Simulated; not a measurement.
# Ag2O2Ni, a composed functional: a self-consistent calculation at fixed positions

Program: an electronic-structure code (development build), plane waves with its own PAW datasets. The cell matches entry 1528977 of the Crystallography Open Database, at 1.028 times its volume per atom.

## Input

Lengths are in Å, energies in eV and positions fractional. Keys for the starting density, mixing and convergence are left out.

```yaml
crystal:
  lattice:
    - [1.47087238, 0.84920942, 8.10462843]
    - [-1.47087238, 0.84920942, 8.10462843]
    - [0.0, -1.69841885, 8.10462843]
  atoms:
    - { symbol: Ag, position: [0.2137, 0.2137, 0.2137] }
    - { symbol: Ag, position: [0.7863, 0.7863, 0.7863] }
    - { symbol: O, position: [0.3762, 0.3762, 0.3762] }
    - { symbol: O, position: [0.6238, 0.6238, 0.6238] }
    - { symbol: Ni, position: [0.0, 0.0, 0.0], spin: 2.0 }
kpoints:
  mp_grid: { grid: [7, 7, 7], shift: [0, 0, 0] }
magnetization:
  spin_polarized: true
scf:
  occupations: { method: methfessel_paxton, width: 0.1139 }
hamiltonian:
  pseudopotentials: { kind: paw }
  xc:
    exchange: hjs_pbesol
    correlation: pbesol
    exx: { coeff: 0.288, omega: 0.211 }
basis:
  ecutwfc: 420
```

## Result

- Free energy: -22032.2920 eV per cell, -4406.4584 eV per atom (its zero depends on the PAW datasets)
- Energy extrapolated to zero smearing: -22032.2922 eV per cell
- Valence electrons: 68
- k-points at the start of the run: 44
- Spin: collinear
- Total spin moment of the cell: about 1.2 μB

Electrons near each atom are the smooth valence density's integral over a sphere (radii in Å: Ag 1.40, O 0.95, Ni 1.38). The spheres may overlap, only waves up to 11 Å⁻¹ are summed, and the values aren't ionic charges. The spin moments are the program's own, from other spheres that don't overlap.

| Atom | Electrons | Spin moment, μB |
|---|---|---|
| Ag 1 | 17.99 | 0.01 |
| Ag 2 | 17.99 | 0.01 |
| O 3 | 5.62 | -0.13 |
| O 4 | 5.62 | -0.13 |
| Ni 5 | 18.11 | 1.35 |

Long-wave Fourier components of the smooth valence density, as its integral over the cell times exp(-iG·r), in electrons:

| h k l | d, Å | Re | Im |
|---|---|---|---|
| 1 1 1 | 8.105 | 2.61 | 0.00 |
| 2 2 2 | 4.052 | 8.70 | 0.00 |
| 3 3 3 | 2.701 | 27.0 | 0.00 |
| 0 0 1 | 2.534 | 11.7 | 0.00 |
| 0 1 0 | 2.534 | 11.7 | 0.00 |
| 1 0 0 | 2.534 | 11.7 | 0.00 |
| 1 1 0 | 2.494 | -7.14 | 0.00 |
| 1 0 1 | 2.494 | -7.14 | 0.00 |
| 0 1 1 | 2.494 | -7.14 | 0.00 |
| 1 1 2 | 2.350 | 16.9 | 0.00 |
| 2 1 1 | 2.350 | 16.9 | 0.00 |
| 1 2 1 | 2.350 | 16.9 | 0.00 |
| 2 2 1 | 2.257 | 34.3 | 0.00 |
| 2 1 2 | 2.257 | 34.3 | 0.00 |

This state isn't known to be the ground state.
